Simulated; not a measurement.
# V4Bi8, a composed functional: a self-consistent calculation at fixed positions

Program: an electronic-structure code (development build), plane waves with its own PAW datasets. The cell is a known structure type with other elements put in, then strained and with its atoms displaced. It was generated, and needn't be a real material.

## Input

Lengths are in Å, energies in eV and positions fractional. Keys for the starting density, mixing and convergence are left out.

```yaml
crystal:
  lattice:
    - [6.498608, -0.042544, -0.038315]
    - [-0.042544, 6.559827, -0.063133]
    - [-0.038315, -0.063133, 6.725602]
  atoms:
    - { symbol: V, position: [0.008623, 0.997641, 0.003514] }
    - { symbol: V, position: [0.519945, 0.974191, 0.518818] }
    - { symbol: V, position: [0.503716, 0.490375, 0.999533] }
    - { symbol: V, position: [0.003066, 0.522162, 0.483129] }
    - { symbol: Bi, position: [0.335684, 0.349863, 0.36901] }
    - { symbol: Bi, position: [0.145717, 0.635056, 0.885347] }
    - { symbol: Bi, position: [0.877211, 0.105952, 0.627826] }
    - { symbol: Bi, position: [0.649375, 0.85709, 0.111134] }
    - { symbol: Bi, position: [0.639305, 0.624484, 0.634654] }
    - { symbol: Bi, position: [0.877216, 0.410201, 0.102613] }
    - { symbol: Bi, position: [0.123245, 0.868759, 0.364288] }
    - { symbol: Bi, position: [0.3646, 0.124783, 0.862868] }
kpoints:
  mp_grid: { grid: [3, 3, 3], shift: [0.5, 0.0, 0.0] }
magnetization:
  spin_polarized: false
scf:
  occupations: { method: fermi_dirac, width: 0.0401 }
  lower_state_search: "off"
hamiltonian:
  pseudopotentials: { kind: paw }
  xc:
    exchange: { pbe: { weight: 1.0, kappa: 1.114, mu: 0.1241 } }
    correlation: pbe
basis:
  ecutwfc: 420
```

## Result

- Free energy: -109357.3513 eV per cell, -9113.1126 eV per atom (its zero depends on the PAW datasets)
- Energy extrapolated to zero smearing: -109357.2805 eV per cell
- Valence electrons: 172
- k-points at the start of the run: 14
- Spin: not polarised

Electrons near each atom are the smooth valence density's integral over a sphere (radii in Å: V 1.40, Bi 1.40). The spheres may overlap, only waves up to 11 Å⁻¹ are summed, and the values aren't ionic charges.

| Atom | Electrons |
|---|---|
| V 1 | 12.26 |
| V 2 | 12.19 |
| V 3 | 12.28 |
| V 4 | 12.24 |
| Bi 5 | 12.94 |
| Bi 6 | 13.07 |
| Bi 7 | 13.01 |
| Bi 8 | 12.99 |
| Bi 9 | 13.03 |
| Bi 10 | 13.08 |
| Bi 11 | 13.08 |
| Bi 12 | 13.03 |

Long-wave Fourier components of the smooth valence density, as its integral over the cell times exp(-iG·r), in electrons:

| h k l | d, Å | Re | Im |
|---|---|---|---|
| 0 0 1 | 6.724 | 3.70 | 1.98 |
| 0 1 0 | 6.559 | -0.11 | 6.88 |
| 1 0 0 | 6.498 | 4.61 | -0.84 |
| 0 1 -1 | 4.741 | -5.02 | -4.12 |
| 1 0 -1 | 4.700 | 1.80 | 5.88 |
| 0 1 1 | 4.651 | -2.85 | 3.71 |
| 1 -1 0 | 4.647 | 5.42 | -1.95 |
| 1 0 1 | 4.645 | -3.06 | -5.58 |
| 1 1 0 | 4.586 | -5.65 | 1.95 |
| 1 -1 1 | 3.832 | 9.87 | -4.42 |
| 1 1 -1 | 3.828 | 11.7 | -5.44 |
| 1 -1 -1 | 3.814 | 13.2 | -2.85 |
| 1 1 1 | 3.751 | 16.5 | 0.56 |
| 0 0 2 | 3.362 | 36.0 | -0.26 |

This state isn't known to be the ground state.
